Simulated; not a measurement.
# Sb2Ba4O12Nd2, a composed functional +U: a self-consistent calculation at fixed positions

Program: an electronic-structure code (development build), plane waves with its own PAW datasets. The cell is strained, with displaced atoms. It was generated, and needn't be a real material.

## Input

Lengths are in Å, energies in eV and positions fractional. Keys for the starting density, mixing and convergence are left out.

```yaml
crystal:
  lattice:
    - [-4.441124, 0.062089, 4.318277]
    - [4.386513, -0.026668, 4.263667]
    - [-0.088757, 8.405631, 0.035422]
  atoms:
    - { symbol: Sb, position: [0.99573, 0.022842, 0.997029] }
    - { symbol: Sb, position: [0.496931, 0.507806, 0.493922] }
    - { symbol: Ba, position: [0.992066, 0.489005, 0.254109] }
    - { symbol: Ba, position: [0.505608, 0.012678, 0.737547] }
    - { symbol: Ba, position: [0.974621, 0.503881, 0.736316] }
    - { symbol: Ba, position: [0.495278, 0.99415, 0.257169] }
    - { symbol: O, position: [0.256334, 0.747484, 0.493253] }
    - { symbol: O, position: [0.766948, 0.232652, 0.003213] }
    - { symbol: O, position: [0.011511, 0.01448, 0.228177] }
    - { symbol: O, position: [0.497219, 0.484765, 0.718011] }
    - { symbol: O, position: [0.249269, 0.76887, 0.009489] }
    - { symbol: O, position: [0.71192, 0.263093, 0.501938] }
    - { symbol: O, position: [0.001547, 0.015567, 0.761917] }
    - { symbol: O, position: [0.489308, 0.517517, 0.268114] }
    - { symbol: O, position: [0.266715, 0.218198, 0.009821] }
    - { symbol: O, position: [0.739105, 0.736645, 0.513467] }
    - { symbol: O, position: [0.250072, 0.268239, 0.495015] }
    - { symbol: O, position: [0.770446, 0.763734, 0.024573] }
    - { symbol: Nd, position: [0.004279, 0.992449, 0.4888], spin: 3.0 }
    - { symbol: Nd, position: [0.493987, 0.494779, 0.997113], spin: -3.0 }
kpoints:
  mp_grid: { grid: [3, 3, 2], shift: [0.0, 0.0, 0.5] }
magnetization:
  spin_polarized: true
scf:
  occupations: { method: cold, width: 0.0138 }
hamiltonian:
  pseudopotentials: { kind: paw }
  xc: { exchange: { b88: 0.1, rpbe: 0.9 }, correlation: pbe }
  hubbard:
    projectors: all-electron-ortho-atomic
    sites: [{ species: Nd, l: f, u_eff: 3.59 }]
basis:
  ecutwfc: 420
```

## Result

- Free energy: -58364.8044 eV per cell, -2918.2402 eV per atom (its zero depends on the PAW datasets)
- Energy extrapolated to zero smearing: -58364.8044 eV per cell
- Valence electrons: 170
- k-points at the start of the run: 9
- Spin: collinear
- Total spin moment of the cell: about 0.0 μB

Electrons near each atom are the smooth valence density's integral over a sphere (radii in Å: Sb 1.40, Ba 1.40, O 0.95, Nd 1.40). The spheres may overlap, only waves up to 11 Å⁻¹ are summed, and the values aren't ionic charges. The spin moments are the program's own, from other spheres that don't overlap.

| Atom | Electrons | Spin moment, μB |
|---|---|---|
| Sb 1 | 13.77 | 0.00 |
| Sb 2 | 13.95 | 0.00 |
| Ba 3 | 7.36 | 0.00 |
| Ba 4 | 7.36 | 0.00 |
| Ba 5 | 7.35 | 0.00 |
| Ba 6 | 7.37 | 0.00 |
| O 7 | 5.70 | -0.01 |
| O 8 | 5.74 | 0.00 |
| O 9 | 5.77 | 0.00 |
| O 10 | 5.77 | 0.00 |
| O 11 | 5.62 | 0.01 |
| O 12 | 5.70 | 0.00 |
| O 13 | 5.71 | 0.00 |
| O 14 | 5.77 | 0.00 |
| O 15 | 5.72 | 0.01 |
| O 16 | 5.73 | -0.01 |
| O 17 | 5.70 | -0.01 |
| O 18 | 5.66 | 0.01 |
| Nd 19 | 11.82 | 2.83 |
| Nd 20 | 11.72 | -2.83 |

Long-wave Fourier components of the smooth valence density, as its integral over the cell times exp(-iG·r), in electrons:

| h k l | d, Å | Re | Im |
|---|---|---|---|
| 0 0 1 | 8.404 | -2.58 | -2.64 |
| 1 0 0 | 6.191 | -1.33 | -0.28 |
| 0 1 0 | 6.115 | 1.19 | -2.50 |
| 1 0 1 | 5.034 | 6.32 | 0.04 |
| 0 1 -1 | 4.964 | 8.50 | -2.54 |
| 1 0 -1 | 4.937 | 11.2 | 0.73 |
| 0 1 1 | 4.925 | 12.1 | -3.32 |
| 1 -1 0 | 4.413 | 39.5 | -0.32 |
| 1 1 0 | 4.291 | 39.4 | -2.43 |
| 0 0 2 | 4.202 | 39.7 | -3.10 |
| 1 -1 1 | 3.940 | 2.32 | 0.64 |
| 1 -1 -1 | 3.874 | -1.92 | 2.14 |
| 1 1 1 | 3.834 | -1.05 | -1.46 |
| 1 1 -1 | 3.809 | 2.38 | -0.82 |

This state isn't known to be the ground state. An open f shell has many self-consistent states, and a run often ends in a higher one.
